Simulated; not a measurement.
# Ba2P2Ag, r2SCAN: a self-consistent calculation at fixed positions

Program: an electronic-structure code (development build), plane waves with its own PAW datasets. The cell is a crystal's, with a point defect. It was generated, and needn't be a real material.

## Input

Lengths are in Å, energies in eV and positions fractional. Keys for the starting density, mixing and convergence are left out.

```yaml
crystal:
  lattice:
    - [2.250793, 3.897701, -0.003606]
    - [-2.248993, 3.896661, -0.001546]
    - [-0.004045, -0.005841, 8.869034]
  atoms:
    - { symbol: Ba, position: [0.999335, 0.040499, 0.981089] }
    - { symbol: Ba, position: [0.030697, 0.008868, 0.514403] }
    - { symbol: P, position: [0.321297, 0.353774, 0.242619] }
    - { symbol: P, position: [0.683161, 0.667127, 0.755922] }
    - { symbol: Ag, position: [0.671423, 0.651363, 0.244253] }
kpoints:
  mp_grid: { grid: [5, 5, 2], shift: [0.0, 0.0, 0.5] }
magnetization:
  spin_polarized: false
scf:
  occupations: { method: fermi_dirac }
  lower_state_search: "off"
hamiltonian:
  pseudopotentials: { kind: paw }
  xc: r2scan
basis:
  ecutwfc: 500
```

## Result

- Free energy: -21055.3117 eV per cell, -4211.0623 eV per atom (its zero depends on the PAW datasets)
- Energy extrapolated to zero smearing: -21055.2399 eV per cell
- Valence electrons: 49
- k-points at the start of the run: 25
- Spin: not polarised

Electrons near each atom are the smooth valence density's integral over a sphere (radii in Å: Ba 1.40, P 1.39, Ag 1.40). The spheres may overlap, only waves up to 11 Å⁻¹ are summed, and the values aren't ionic charges.

| Atom | Electrons |
|---|---|
| Ba 1 | 7.36 |
| Ba 2 | 7.33 |
| P 3 | 4.43 |
| P 4 | 4.26 |
| Ag 5 | 18.13 |

Long-wave Fourier components of the smooth valence density, as its integral over the cell times exp(-iG·r), in electrons:

| h k l | d, Å | Re | Im |
|---|---|---|---|
| 0 0 1 | 8.869 | 1.03 | -16.1 |
| 0 0 2 | 4.434 | -10.9 | -0.85 |
| 1 0 0 | 3.898 | 0.55 | 12.1 |
| 1 1 0 | 3.897 | 0.22 | -15.5 |
| 0 1 0 | 3.896 | -1.88 | 10.7 |
| 1 0 -1 | 3.570 | -8.13 | -6.32 |
| 1 1 -1 | 3.570 | 7.78 | -7.18 |
| 0 1 1 | 3.567 | 6.87 | 8.86 |
| 0 1 -1 | 3.567 | -7.97 | -9.80 |
| 1 0 1 | 3.567 | 7.63 | 8.92 |
| 1 1 1 | 3.566 | -8.46 | 6.31 |
| 0 0 3 | 2.956 | -1.81 | 14.4 |
| 1 0 -2 | 2.930 | 13.2 | -12.1 |
| 1 1 -2 | 2.929 | 13.9 | 8.79 |

This state isn't known to be the ground state.
